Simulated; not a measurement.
# Si7CCe4, PBE: a self-consistent calculation at fixed positions

Program: an electronic-structure code (development build), plane waves with its own PAW datasets. The cell is a crystal's, with a point defect. It was generated, and needn't be a real material.

## Input

Lengths are in Å, energies in eV and positions fractional. Keys for the starting density, mixing and convergence are left out.

```yaml
crystal:
  lattice:
    - [-2.041706, 2.061124, 6.82608]
    - [4.10819, 0.004402, 0.006119]
    - [0.008804, 8.220899, 0.00973]
  atoms:
    - { symbol: Si, position: [0.825895, 0.445663, 0.320142] }
    - { symbol: Si, position: [0.853437, 0.496189, 0.767688] }
    - { symbol: Si, position: [0.321675, 0.82277, 0.923066] }
    - { symbol: Si, position: [0.296332, 0.648323, 0.413067] }
    - { symbol: Si, position: [0.683321, 0.874811, 0.817729] }
    - { symbol: Si, position: [0.677876, 0.823443, 0.319665] }
    - { symbol: Si, position: [0.136153, 0.591874, 0.237265] }
    - { symbol: C, position: [0.131848, 0.556824, 0.72386] }
    - { symbol: Ce, position: [0.973553, 0.981137, 0.013464] }
    - { symbol: Ce, position: [0.002245, 0.036922, 0.473413] }
    - { symbol: Ce, position: [0.459297, 0.261562, 0.653437] }
    - { symbol: Ce, position: [0.478056, 0.238123, 0.154846] }
kpoints:
  mp_grid: { grid: [3, 5, 3], shift: [0.0, 0.5, 0.5] }
magnetization:
  spin_polarized: false
scf:
  occupations: { method: fermi_dirac }
  lower_state_search: "off"
hamiltonian:
  pseudopotentials: { kind: paw }
  xc: pbe
basis:
  ecutwfc: 420
```

## Result

- Free energy: -31006.1680 eV per cell, -2583.8473 eV per atom (its zero depends on the PAW datasets)
- Energy extrapolated to zero smearing: -31005.8549 eV per cell
- Valence electrons: 80
- k-points at the start of the run: 23
- Spin: not polarised

Electrons near each atom are the smooth valence density's integral over a sphere (radii in Å: Si 1.40, C 1.06, Ce 1.40). The spheres may overlap, only waves up to 11 Å⁻¹ are summed, and the values aren't ionic charges.

| Atom | Electrons |
|---|---|
| Si 1 | 3.96 |
| Si 2 | 3.73 |
| Si 3 | 3.47 |
| Si 4 | 3.70 |
| Si 5 | 3.55 |
| Si 6 | 3.71 |
| Si 7 | 4.05 |
| C 8 | 3.46 |
| Ce 9 | 9.45 |
| Ce 10 | 9.57 |
| Ce 11 | 9.38 |
| Ce 12 | 9.42 |

Long-wave Fourier components of the smooth valence density, as its integral over the cell times exp(-iG·r), in electrons:

| h k l | d, Å | Re | Im |
|---|---|---|---|
| 0 0 1 | 7.867 | -1.32 | -2.26 |
| 1 0 0 | 6.827 | 3.26 | -2.22 |
| 1 0 1 | 6.108 | -0.09 | 0.47 |
| 1 0 -1 | 4.544 | -2.10 | 2.33 |
| 1 0 2 | 3.938 | 8.67 | 9.73 |
| 0 1 0 | 3.937 | 6.99 | -6.17 |
| 0 0 2 | 3.933 | -0.37 | -4.30 |
| 1 -1 0 | 3.931 | 7.46 | -7.30 |
| 0 1 1 | 3.647 | 2.92 | 0.07 |
| 1 -1 1 | 3.638 | -0.91 | -3.74 |
| 2 0 1 | 3.527 | 0.30 | 0.35 |
| 2 0 0 | 3.413 | 15.1 | 4.17 |
| 0 1 -1 | 3.407 | 3.38 | 4.40 |
| 1 -1 -1 | 3.406 | -0.60 | -0.33 |

This state isn't known to be the ground state.
